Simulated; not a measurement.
# Cu4La4Mg2, PBE with spin-orbit coupling: a self-consistent calculation at fixed positions

Program: an electronic-structure code (development build), plane waves with its own PAW datasets. The cell is strained, with displaced atoms. It was generated, and needn't be a real material.

## Input

Lengths are in Å, energies in eV and positions fractional. Keys for the starting density, mixing and convergence are left out.

```yaml
crystal:
  lattice:
    - [7.915218, 0.077607, 0.041186]
    - [0.077607, 7.819083, -0.036189]
    - [0.020607, -0.018107, 4.060981]
  atoms:
    - { symbol: Cu, position: [0.38104, 0.875036, 0.000659] }
    - { symbol: Cu, position: [0.113248, 0.375765, 0.005984] }
    - { symbol: Cu, position: [0.613133, 0.125606, 0.006382] }
    - { symbol: Cu, position: [0.884052, 0.618563, 0.994118] }
    - { symbol: La, position: [0.17223, 0.66783, 0.493719] }
    - { symbol: La, position: [0.322107, 0.173577, 0.498109] }
    - { symbol: La, position: [0.830404, 0.33137, 0.489685] }
    - { symbol: La, position: [0.670678, 0.829939, 0.496052] }
    - { symbol: Mg, position: [0.0065, 0.997338, 0.00452] }
    - { symbol: Mg, position: [0.501208, 0.496152, 0.005535] }
kpoints:
  mp_grid: { grid: [3, 3, 5], shift: [0.0, 0.5, 0.0] }
magnetization:
  noncollinear: true
  spin_orbit: true
scf:
  occupations: { method: methfessel_paxton, width: 0.1667 }
hamiltonian:
  pseudopotentials: { kind: paw_fr }
  xc: pbe
basis:
  ecutwfc: 420
```

## Result

- Free energy: -55373.4215 eV per cell, -5537.3421 eV per atom (its zero depends on the PAW datasets)
- Energy extrapolated to zero smearing: -55373.4195 eV per cell
- Valence electrons: 140
- k-points at the start of the run: 23
- Spin: spinor wavefunctions, with every site's spin moment under 0.01 μB

Electrons near each atom are the smooth valence density's integral over a sphere (radii in Å: Cu 1.40, La 1.40, Mg 1.40). The spheres may overlap, only waves up to 11 Å⁻¹ are summed, and the values aren't ionic charges.

| Atom | Electrons |
|---|---|
| Cu 1 | 18.45 |
| Cu 2 | 18.50 |
| Cu 3 | 18.44 |
| Cu 4 | 18.48 |
| La 5 | 8.25 |
| La 6 | 8.25 |
| La 7 | 8.24 |
| La 8 | 8.24 |
| Mg 9 | 8.87 |
| Mg 10 | 8.87 |

Long-wave Fourier components of the smooth valence density, as its integral over the cell times exp(-iG·r), in electrons:

| h k l | d, Å | Re | Im |
|---|---|---|---|
| 1 0 0 | 7.914 | 0.57 | -0.85 |
| 0 1 0 | 7.818 | -0.98 | -0.71 |
| 1 1 0 | 5.617 | -26.6 | -1.26 |
| 1 -1 0 | 5.507 | -27.1 | -1.00 |
| 0 0 1 | 4.061 | 57.1 | -2.11 |
| 2 0 0 | 3.957 | 10.6 | -0.77 |
| 0 2 0 | 3.909 | 4.78 | 0.81 |
| 1 0 1 | 3.628 | -0.26 | 0.05 |
| 0 1 -1 | 3.617 | 0.96 | -0.16 |
| 1 0 -1 | 3.598 | 0.23 | -0.72 |
| 0 1 1 | 3.590 | -1.60 | -0.70 |
| 2 1 0 | 3.559 | -29.1 | -2.07 |
| 1 2 0 | 3.533 | 27.3 | 0.92 |
| 2 -1 0 | 3.503 | 28.1 | 0.00 |

This state isn't known to be the ground state.
